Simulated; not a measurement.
# EuAu, r2SCAN +U: a self-consistent calculation at fixed positions

Program: an electronic-structure code (development build), plane waves with its own PAW datasets. The cell is a known structure type with other elements put in, then strained and with its atoms displaced. It was generated, and needn't be a real material.

## Input

Lengths are in Å, energies in eV and positions fractional. Keys for the starting density, mixing and convergence are left out.

```yaml
crystal:
  lattice:
    - [-0.053287, 3.00668, 2.9225]
    - [2.763743, 0.040538, 2.828675]
    - [2.770007, 2.919118, 0.034275]
  atoms:
    - { symbol: Eu, position: [0.930658, 0.984235, 0.012052], spin: 7.0 }
    - { symbol: Au, position: [0.517285, 0.507536, 0.554033] }
kpoints:
  mp_grid: { grid: [5, 6, 6], shift: [0.0, 0.0, 0.5] }
magnetization:
  spin_polarized: true
  magnetic_field: -223.93
scf:
  occupations: { method: fermi_dirac, width: 0.0868 }
hamiltonian:
  pseudopotentials: { kind: paw }
  xc: r2scan
  hubbard:
    projectors: all-electron-ortho-atomic
    sites: [{ species: Eu, l: f, u_eff: 6.28 }]
basis:
  ecutwfc: 500
```

## Result

- Free energy: -21943.4437 eV per cell, -10971.7218 eV per atom (its zero depends on the PAW datasets)
- Energy extrapolated to zero smearing: -21943.4315 eV per cell
- Valence electrons: 36
- k-points at the start of the run: 90
- Spin: collinear
- Total spin moment of the cell: about -7.4 μB

Electrons near each atom are the smooth valence density's integral over a sphere (radii in Å: Eu 1.40, Au 1.40). The spheres may overlap, only waves up to 11 Å⁻¹ are summed, and the values aren't ionic charges. The spin moments are the program's own, from other spheres that don't overlap.

| Atom | Electrons | Spin moment, μB |
|---|---|---|
| Eu 1 | 15.22 | -6.84 |
| Au 2 | 18.17 | 0.00 |

Eigenvalues of the Hubbard occupation matrices (spin up; spin down):

- Eu 1 4f: 0.00 0.00 0.00 0.00 0.00 0.00 0.00; 0.99 0.99 0.99 0.99 0.99 0.99 1.00

Long-wave Fourier components of the smooth valence density, as the integral over the cell of the density times exp(-iG·r), in electrons:

| h k l | d, Å | Re | Im |
|---|---|---|---|
| 1 0 0 | 3.395 | -3.09 | 5.99 |
| 1 1 1 | 3.310 | -1.63 | 10.8 |
| 0 0 1 | 3.263 | -1.40 | 3.41 |
| 0 1 0 | 3.252 | -2.12 | 1.64 |
| 1 0 1 | 2.940 | 19.4 | -1.62 |
| 1 1 0 | 2.856 | 19.2 | 3.02 |
| 0 1 1 | 2.793 | 19.4 | -3.93 |
| 2 1 1 | 2.095 | 10.3 | 0.75 |
| 1 -1 0 | 2.041 | 13.2 | 1.61 |
| 1 0 -1 | 2.018 | 12.3 | 4.63 |
| 1 1 2 | 2.009 | 10.4 | -2.99 |
| 0 1 -1 | 2.005 | 12.8 | 3.09 |
| 1 2 1 | 1.977 | 10.9 | -0.43 |
| 2 0 1 | 1.793 | -1.34 | 6.60 |

This state isn't known to be the ground state.
